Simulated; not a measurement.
# Sc2Ge2Au2, PBE: a self-consistent calculation at fixed positions

Program: an electronic-structure code (development build), plane waves with its own PAW datasets. The cell is strained, with displaced atoms. It was generated, and needn't be a real material.

## Input

Lengths are in Å, energies in eV and positions fractional. Keys for the starting density, mixing and convergence are left out.

```yaml
crystal:
  lattice:
    - [2.084346, 3.588416, -0.064451]
    - [-2.104795, 3.600222, -0.040698]
    - [-0.037744, -0.096465, 6.666041]
  atoms:
    - { symbol: Sc, position: [0.964472, 0.045886, 0.984665] }
    - { symbol: Sc, position: [0.972517, 0.006301, 0.527081] }
    - { symbol: Ge, position: [0.348301, 0.348632, 0.298341] }
    - { symbol: Ge, position: [0.626886, 0.716968, 0.784037] }
    - { symbol: Au, position: [0.301012, 0.378102, 0.674749] }
    - { symbol: Au, position: [0.769767, 0.677905, 0.203767] }
kpoints:
  mp_grid: { grid: [5, 5, 3], shift: [0.5, 0.5, 0.5] }
magnetization:
  spin_polarized: false
scf:
  occupations: { method: fermi_dirac }
  lower_state_search: "off"
hamiltonian:
  pseudopotentials: { kind: paw }
  xc: pbe
basis:
  ecutwfc: 420
```

## Result

- Free energy: -39162.2584 eV per cell, -6527.0431 eV per atom (its zero depends on the PAW datasets)
- Energy extrapolated to zero smearing: -39162.2336 eV per cell
- Valence electrons: 88
- k-points at the start of the run: 38
- Spin: not polarised

Electrons near each atom are the smooth valence density's integral over a sphere (radii in Å: Sc 1.40, Ge 1.40, Au 1.40). The spheres may overlap, only waves up to 11 Å⁻¹ are summed, and the values aren't ionic charges.

| Atom | Electrons |
|---|---|
| Sc 1 | 9.75 |
| Sc 2 | 9.94 |
| Ge 3 | 13.65 |
| Ge 4 | 13.42 |
| Au 5 | 18.40 |
| Au 6 | 18.32 |

Long-wave Fourier components of the smooth valence density, as the integral over the cell of the density times exp(-iG·r), in electrons:

| h k l | d, Å | Re | Im |
|---|---|---|---|
| 0 0 1 | 6.664 | -3.91 | 1.66 |
| 0 1 0 | 3.628 | -9.71 | 2.20 |
| 1 0 0 | 3.610 | -1.84 | 2.46 |
| 1 1 0 | 3.593 | -13.4 | 9.53 |
| 0 0 2 | 3.332 | -22.6 | -8.18 |
| 1 0 -1 | 3.207 | -4.57 | 17.7 |
| 1 1 -1 | 3.202 | -4.49 | -18.1 |
| 0 1 -1 | 3.193 | 2.54 | 7.41 |
| 0 1 1 | 3.180 | 4.57 | 12.5 |
| 1 0 1 | 3.142 | 9.27 | 8.55 |
| 1 1 1 | 3.125 | 2.40 | -6.17 |
| 1 1 -2 | 2.479 | 22.7 | -6.26 |
| 1 0 -2 | 2.479 | 20.9 | 3.94 |
| 0 1 -2 | 2.460 | 22.9 | -10.3 |

This state isn't known to be the ground state.
